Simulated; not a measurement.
# Rh3Pa, PBE with spin-orbit coupling: a self-consistent calculation at fixed positions

Program: an electronic-structure code (development build), plane waves with its own PAW datasets. The cell is strained, with displaced atoms. It was generated, and needn't be a real material.

## Input

Lengths are in Å, energies in eV and positions fractional. Keys for the starting density, mixing and convergence are left out.

```yaml
crystal:
  lattice:
    - [4.084955, 0.070345, -0.01315]
    - [0.070345, 4.054691, 0.048098]
    - [-0.01315, 0.048098, 4.289441]
  atoms:
    - { symbol: Rh, position: [0.978675, 0.483362, 0.498877] }
    - { symbol: Rh, position: [0.481099, 0.984567, 0.490945] }
    - { symbol: Rh, position: [0.494374, 0.53627, 0.986653] }
    - { symbol: Pa, position: [0.994067, 0.040292, 0.001453] }
kpoints:
  mp_grid: { grid: [5, 5, 4], shift: [0.0, 0.5, 0.0] }
magnetization:
  noncollinear: true
  spin_orbit: true
scf:
  occupations: { method: fermi_dirac }
hamiltonian:
  pseudopotentials: { kind: paw_fr }
  xc: pbe
basis:
  ecutwfc: 420
```

## Result

- Free energy: -32944.0953 eV per cell, -8236.0238 eV per atom (its zero depends on the PAW datasets)
- Energy extrapolated to zero smearing: -32944.0264 eV per cell
- Valence electrons: 64
- k-points at the start of the run: 51
- Spin: spinor wavefunctions, with every site's spin moment under 0.01 μB

Electrons near each atom are the smooth valence density's integral over a sphere (radii in Å: Rh 1.40, Pa 1.40). The spheres may overlap, only waves up to 11 Å⁻¹ are summed, and the values aren't ionic charges.

| Atom | Electrons |
|---|---|
| Rh 1 | 16.27 |
| Rh 2 | 16.25 |
| Rh 3 | 16.31 |
| Pa 4 | 9.81 |

Long-wave Fourier components of the smooth valence density, as its integral over the cell times exp(-iG·r), in electrons:

| h k l | d, Å | Re | Im |
|---|---|---|---|
| 0 0 1 | 4.288 | -5.83 | 0.19 |
| 1 0 0 | 4.083 | -5.89 | 0.00 |
| 0 1 0 | 4.052 | -5.76 | 1.02 |
| 0 1 1 | 2.980 | -6.03 | -0.11 |
| 1 0 -1 | 2.967 | -5.97 | 0.04 |
| 1 0 1 | 2.947 | -6.03 | -0.76 |
| 1 1 0 | 2.927 | -5.79 | -7.73 |
| 0 1 -1 | 2.912 | -5.70 | 2.76 |
| 1 -1 0 | 2.828 | -6.54 | 3.34 |
| 1 1 1 | 2.431 | 28.2 | 2.84 |
| 1 1 -1 | 2.405 | 27.7 | 0.40 |
| 1 -1 -1 | 2.384 | 27.9 | 2.22 |
| 1 -1 1 | 2.338 | 26.8 | 4.48 |
| 0 0 2 | 2.144 | 24.0 | 2.14 |

This state isn't known to be the ground state.
